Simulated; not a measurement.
# Bi, RPBE: a self-consistent calculation at fixed positions

Program: an electronic-structure code (development build), plane waves with its own PAW datasets. The cell is a known structure type with other elements put in, at an estimated volume. It was generated, and needn't be a real material.

## Input

Lengths are in Å, energies in eV and positions fractional. Keys for the starting density, mixing and convergence are left out.

```yaml
crystal:
  lattice:
    - [0.0, 2.613356, 2.613356]
    - [2.613356, 0.0, 2.613356]
    - [2.613356, 2.613356, 0.0]
  atoms:
    - { symbol: Bi, position: [0.0, 0.0, 0.0] }
kpoints:
  mp_grid: { grid: [6, 6, 6], shift: [0.0, 0.0, 0.0] }
magnetization:
  spin_polarized: false
scf:
  occupations: { method: fermi_dirac }
  lower_state_search: "off"
hamiltonian:
  pseudopotentials: { kind: paw }
  xc: rpbe
basis:
  ecutwfc: 420
```

## Result

- Free energy: -12411.9335 eV per cell, -12411.9335 eV per atom (its zero depends on the PAW datasets)
- Energy extrapolated to zero smearing: -12411.9207 eV per cell
- Valence electrons: 15
- k-points at the start of the run: 16
- Spin: not polarised

Electrons near each atom are the smooth valence density's integral over a sphere (radii in Å: Bi 1.40). The spheres may overlap, only waves up to 11 Å⁻¹ are summed, and the values aren't ionic charges.

| Atom | Electrons |
|---|---|
| Bi 1 | 12.65 |

Long-wave Fourier components of the smooth valence density, as its integral over the cell times exp(-iG·r), in electrons:

| h k l | d, Å | Re | Im |
|---|---|---|---|
| 0 0 1 | 3.018 | 7.88 | 0.00 |
| 0 1 0 | 3.018 | 7.88 | 0.00 |
| 1 0 0 | 3.018 | 7.88 | 0.00 |
| 1 1 1 | 3.018 | 7.88 | 0.00 |
| 0 1 1 | 2.613 | 6.65 | 0.00 |
| 1 0 1 | 2.613 | 6.65 | 0.00 |
| 1 1 0 | 2.613 | 6.65 | 0.00 |
| 0 1 -1 | 1.848 | 3.78 | 0.00 |
| 1 0 -1 | 1.848 | 3.78 | 0.00 |
| 1 1 2 | 1.848 | 3.78 | 0.00 |
| 1 2 1 | 1.848 | 3.78 | 0.00 |
| 1 -1 0 | 1.848 | 3.78 | 0.00 |
| 2 1 1 | 1.848 | 3.78 | 0.00 |
| 0 1 2 | 1.576 | 2.56 | 0.00 |

This state isn't known to be the ground state.
